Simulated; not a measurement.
# Cu2Nb4S7Se, PBE: a self-consistent calculation at fixed positions

Program: an electronic-structure code (development build), plane waves with its own PAW datasets. The cell is a crystal's, with a point defect. It was generated, and needn't be a real material.

## Input

Lengths are in Å, energies in eV and positions fractional. Keys for the starting density, mixing and convergence are left out.

```yaml
crystal:
  lattice:
    - [0.011623, 5.176061, 5.178011]
    - [5.174516, 0.021618, 5.168016]
    - [5.206652, 5.198203, -0.010518]
  atoms:
    - { symbol: Cu, position: [0.132758, 0.120877, 0.117675] }
    - { symbol: Cu, position: [0.872002, 0.879699, 0.879671] }
    - { symbol: Nb, position: [0.495058, 0.493899, 0.51003] }
    - { symbol: Nb, position: [0.995607, 0.501456, 0.479794] }
    - { symbol: Nb, position: [0.504006, 0.497294, 0.998072] }
    - { symbol: Nb, position: [0.490748, 0.990566, 0.507965] }
    - { symbol: S, position: [0.261395, 0.260018, 0.252362] }
    - { symbol: S, position: [0.259274, 0.738164, 0.750331] }
    - { symbol: Se, position: [0.252527, 0.240127, 0.736569] }
    - { symbol: S, position: [0.752552, 0.276011, 0.740927] }
    - { symbol: S, position: [0.720068, 0.276388, 0.251407] }
    - { symbol: S, position: [0.743703, 0.756048, 0.734029] }
    - { symbol: S, position: [0.240443, 0.749469, 0.247972] }
    - { symbol: S, position: [0.756856, 0.75168, 0.245212] }
kpoints:
  mp_grid: { grid: [3, 3, 3], shift: [0.0, 0.5, 0.0] }
magnetization:
  spin_polarized: false
scf:
  occupations: { method: fermi_dirac }
  lower_state_search: "off"
hamiltonian:
  pseudopotentials: { kind: paw }
  xc: pbe
basis:
  ecutwfc: 420
```

## Result

- Free energy: -43253.7845 eV per cell, -3089.5560 eV per atom (its zero depends on the PAW datasets)
- Energy extrapolated to zero smearing: -43253.6463 eV per cell
- Valence electrons: 148
- k-points at the start of the run: 14
- Spin: not polarised

Electrons near each atom are the smooth valence density's integral over a sphere (radii in Å: Cu 1.40, Nb 1.40, S 1.32, Se 1.40). The spheres may overlap, only waves up to 11 Å⁻¹ are summed, and the values aren't ionic charges.

| Atom | Electrons |
|---|---|
| Cu 1 | 18.65 |
| Cu 2 | 18.67 |
| Nb 3 | 11.25 |
| Nb 4 | 11.35 |
| Nb 5 | 11.30 |
| Nb 6 | 11.33 |
| S 7 | 5.53 |
| S 8 | 5.49 |
| Se 9 | 15.34 |
| S 10 | 5.53 |
| S 11 | 5.47 |
| S 12 | 5.43 |
| S 13 | 5.45 |
| S 14 | 5.49 |

Long-wave Fourier components of the smooth valence density, as its integral over the cell times exp(-iG·r), in electrons:

| h k l | d, Å | Re | Im |
|---|---|---|---|
| 0 0 1 | 6.006 | 2.60 | 9.55 |
| 1 1 1 | 5.990 | 1.38 | -6.95 |
| 1 0 0 | 5.972 | 1.25 | -10.2 |
| 0 1 0 | 5.957 | 2.99 | -9.15 |
| 0 1 1 | 5.185 | 11.4 | 2.80 |
| 1 1 0 | 5.178 | -9.48 | -0.89 |
| 1 0 1 | 5.176 | 9.51 | -1.01 |
| 1 1 2 | 3.679 | -22.6 | -0.04 |
| 1 0 -1 | 3.671 | 22.6 | 2.55 |
| 0 1 -1 | 3.661 | 22.5 | -1.24 |
| 2 1 1 | 3.661 | -40.1 | 0.73 |
| 1 2 1 | 3.657 | -39.9 | -2.79 |
| 1 -1 0 | 3.648 | 40.1 | -3.41 |
| 0 1 2 | 3.136 | -33.3 | 6.07 |

This state isn't known to be the ground state.
